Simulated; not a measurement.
# Hf2Si2Te2, r2SCAN: a self-consistent calculation at fixed positions

Program: an electronic-structure code (development build), plane waves with its own PAW datasets. The cell is a crystal's, with a point defect. It was generated, and needn't be a real material.

## Input

Lengths are in Å, energies in eV and positions fractional. Keys for the starting density, mixing and convergence are left out.

```yaml
crystal:
  lattice:
    - [3.649934, -0.004365, -0.004037]
    - [-0.004365, 3.65922, 0.003498]
    - [-0.010704, 0.009273, 9.695132]
  atoms:
    - { symbol: Hf, position: [0.950654, 0.498362, 0.216413] }
    - { symbol: Si, position: [0.501277, 0.04889, 0.735706] }
    - { symbol: Hf, position: [0.034556, 0.019888, 0.01341] }
    - { symbol: Si, position: [0.473665, 0.566643, 0.979278] }
    - { symbol: Te, position: [0.94145, 0.486005, 0.640547] }
    - { symbol: Te, position: [0.465772, 0.019319, 0.358352] }
kpoints:
  mp_grid: { grid: [5, 5, 2], shift: [0.0, 0.0, 0.0] }
magnetization:
  spin_polarized: false
scf:
  occupations: { method: methfessel_paxton, width: 0.2637 }
  lower_state_search: "off"
hamiltonian:
  pseudopotentials: { kind: paw }
  xc: r2scan
basis:
  ecutwfc: 500
```

## Result

- Free energy: -46732.6414 eV per cell, -7788.7736 eV per atom (its zero depends on the PAW datasets)
- Energy extrapolated to zero smearing: -46732.6401 eV per cell
- Valence electrons: 92
- k-points at the start of the run: 26
- Spin: not polarised

Electrons near each atom are the smooth valence density's integral over a sphere (radii in Å: Hf 1.40, Si 1.40, Te 1.40). The spheres may overlap, only waves up to 11 Å⁻¹ are summed, and the values aren't ionic charges.

| Atom | Electrons |
|---|---|
| Hf 1 | 24.16 |
| Si 2 | 3.23 |
| Hf 3 | 24.39 |
| Si 4 | 3.71 |
| Te 5 | 14.21 |
| Te 6 | 14.25 |

Long-wave Fourier components of the smooth valence density, as the integral over the cell of the density times exp(-iG·r), in electrons:

| h k l | d, Å | Re | Im |
|---|---|---|---|
| 0 0 1 | 9.695 | 14.1 | -22.5 |
| 0 0 2 | 4.848 | -3.36 | -12.5 |
| 0 1 0 | 3.659 | -0.06 | -4.68 |
| 1 0 0 | 3.650 | 33.8 | 3.01 |
| 0 1 1 | 3.426 | 12.9 | 1.52 |
| 0 1 -1 | 3.421 | 13.6 | -2.14 |
| 1 0 -1 | 3.418 | 20.3 | 1.17 |
| 1 0 1 | 3.413 | 21.7 | -9.40 |
| 0 0 3 | 3.232 | 26.2 | 9.46 |
| 0 1 2 | 2.923 | 30.0 | 20.8 |
| 1 0 -2 | 2.919 | -5.03 | 18.0 |
| 0 1 -2 | 2.918 | 30.6 | -22.4 |
| 1 0 2 | 2.913 | 8.52 | -35.6 |
| 1 -1 0 | 2.587 | -15.0 | -10.8 |

This state isn't known to be the ground state.
